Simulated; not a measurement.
# Ba2O6Ce2, r2SCAN +U: a self-consistent calculation at fixed positions

Program: an electronic-structure code (development build), plane waves with its own PAW datasets. The cell is strained, with displaced atoms. It was generated, and needn't be a real material.

## Input

Lengths are in Å, energies in eV and positions fractional. Keys for the starting density, mixing and convergence are left out.

```yaml
crystal:
  lattice:
    - [6.352861, -0.022306, 0.089073]
    - [3.146523, 5.476638, 0.038916]
    - [3.232258, 1.808914, 5.208958]
  atoms:
    - { symbol: Ba, position: [0.239306, 0.26035, 0.244133] }
    - { symbol: Ba, position: [0.743338, 0.741646, 0.746507] }
    - { symbol: O, position: [0.823822, 0.694653, 0.227017] }
    - { symbol: O, position: [0.227366, 0.806962, 0.713412] }
    - { symbol: O, position: [0.704379, 0.254967, 0.79517] }
    - { symbol: O, position: [0.199185, 0.295108, 0.755551] }
    - { symbol: O, position: [0.758302, 0.218191, 0.269584] }
    - { symbol: O, position: [0.298544, 0.745215, 0.207938] }
    - { symbol: Ce, position: [0.018628, 0.008172, 0.995725] }
    - { symbol: Ce, position: [0.515147, 0.46695, 0.521875] }
kpoints:
  mp_grid: { grid: [4, 4, 4], shift: [0.5, 0.5, 0.0] }
magnetization:
  spin_polarized: true
scf:
  occupations: { method: fermi_dirac, width: 0.1311 }
hamiltonian:
  pseudopotentials: { kind: paw }
  xc: r2scan
  hubbard:
    projectors: all-electron-ortho-atomic
    sites:
      - { species: Ce, l: f, u_eff: 4.69 }
      - { species: O, l: p, u_eff: 0.0 }
    v: [{ species: [Ce, O], l: [f, p], v: 1.41, r_cut: 2.518 }]
basis:
  ecutwfc: 500
```

## Result

- Free energy: -28535.5600 eV per cell, -2853.5560 eV per atom (its zero depends on the PAW datasets)
- Energy extrapolated to zero smearing: -28535.5600 eV per cell
- Valence electrons: 80
- k-points at the start of the run: 32
- Spin: collinear, with every site's spin moment under 0.01 μB

Electrons near each atom are the smooth valence density's integral over a sphere (radii in Å: Ba 1.40, O 0.95, Ce 1.40). The spheres may overlap, only waves up to 11 Å⁻¹ are summed, and the values aren't ionic charges.

| Atom | Electrons |
|---|---|
| Ba 1 | 7.32 |
| Ba 2 | 7.30 |
| O 3 | 5.64 |
| O 4 | 5.65 |
| O 5 | 5.70 |
| O 6 | 5.75 |
| O 7 | 5.70 |
| O 8 | 5.64 |
| Ce 9 | 9.60 |
| Ce 10 | 9.44 |

Long-wave Fourier components of the smooth valence density, as the integral over the cell of the density times exp(-iG·r), in electrons:

| h k l | d, Å | Re | Im |
|---|---|---|---|
| 1 1 1 | 5.199 | 0.45 | -0.85 |
| 0 1 0 | 5.177 | -1.34 | -2.34 |
| 0 0 1 | 5.165 | 2.31 | 1.16 |
| 1 0 0 | 5.159 | 2.29 | -0.43 |
| 1 0 1 | 4.548 | 13.0 | -2.31 |
| 0 1 1 | 4.473 | 12.7 | 1.14 |
| 1 1 0 | 4.427 | 13.4 | -1.01 |
| 1 1 2 | 3.195 | 8.34 | -0.34 |
| 1 -1 0 | 3.182 | 6.57 | -3.17 |
| 2 1 1 | 3.175 | 8.65 | 0.49 |
| 0 1 -1 | 3.169 | 6.98 | 0.02 |
| 1 2 1 | 3.158 | 8.46 | 0.42 |
| 1 0 -1 | 3.135 | 7.22 | 0.83 |
| 2 1 2 | 2.738 | 0.24 | -0.25 |

This state isn't known to be the ground state. An open f shell has many self-consistent states, and a run often ends in a higher one.
